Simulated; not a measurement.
# Mn4Zr2, r2SCAN: a self-consistent calculation at fixed positions

Program: an electronic-structure code (development build), plane waves with its own PAW datasets. The cell is a known structure type with other elements put in, at an estimated volume. It was generated, and needn't be a real material.

## Input

Lengths are in Å, energies in eV and positions fractional. Keys for the starting density, mixing and convergence are left out.

```yaml
crystal:
  lattice:
    - [0.0, 3.393173, 3.393173]
    - [3.393173, 0.0, 3.393173]
    - [3.393173, 3.393173, 0.0]
  atoms:
    - { symbol: Mn, position: [0.625, 0.625, 0.625] }
    - { symbol: Mn, position: [0.125, 0.625, 0.625] }
    - { symbol: Mn, position: [0.625, 0.625, 0.125] }
    - { symbol: Mn, position: [0.625, 0.125, 0.625] }
    - { symbol: Zr, position: [0.0, 0.0, 0.0] }
    - { symbol: Zr, position: [0.25, 0.25, 0.25] }
kpoints:
  mp_grid: { grid: [5, 5, 5], shift: [0.0, 0.0, 0.0] }
magnetization:
  spin_polarized: false
scf:
  occupations: { method: methfessel_paxton, width: 0.0792 }
  lower_state_search: "off"
hamiltonian:
  pseudopotentials: { kind: paw }
  xc: r2scan
basis:
  ecutwfc: 500
```

## Result

- Free energy: -24004.8033 eV per cell, -4000.8006 eV per atom (its zero depends on the PAW datasets)
- Energy extrapolated to zero smearing: -24004.8016 eV per cell
- Valence electrons: 84
- k-points at the start of the run: 10
- Spin: not polarised

Electrons near each atom are the smooth valence density's integral over a sphere (radii in Å: Mn 1.40, Zr 1.40). The spheres may overlap, only waves up to 11 Å⁻¹ are summed, and the values aren't ionic charges.

| Atom | Electrons |
|---|---|
| Mn 1 | 15.31 |
| Mn 2 | 15.31 |
| Mn 3 | 15.31 |
| Mn 4 | 15.31 |
| Zr 5 | 10.40 |
| Zr 6 | 10.40 |

Long-wave Fourier components of the smooth valence density, as its integral over the cell times exp(-iG·r), in electrons:

| h k l | d, Å | Re | Im |
|---|---|---|---|
| 0 1 0 | 3.918 | -9.21 | 9.21 |
| 1 0 0 | 3.918 | -9.21 | 9.21 |
| 0 0 1 | 3.918 | -9.21 | 9.21 |
| 1 1 1 | 3.918 | -9.21 | -9.21 |
| 1 -1 0 | 2.399 | 8.66 | 0.00 |
| 0 1 -1 | 2.399 | 8.66 | 0.00 |
| 1 0 -1 | 2.399 | 8.66 | 0.00 |
| 1 2 1 | 2.399 | 8.66 | 0.00 |
| 2 1 1 | 2.399 | 8.66 | 0.00 |
| 1 1 2 | 2.399 | 8.66 | 0.00 |
| 0 2 1 | 2.046 | 14.1 | 14.1 |
| 1 1 -1 | 2.046 | 14.1 | -14.1 |
| 1 2 0 | 2.046 | 14.1 | 14.1 |
| 1 -1 1 | 2.046 | 14.1 | -14.1 |

This state isn't known to be the ground state.
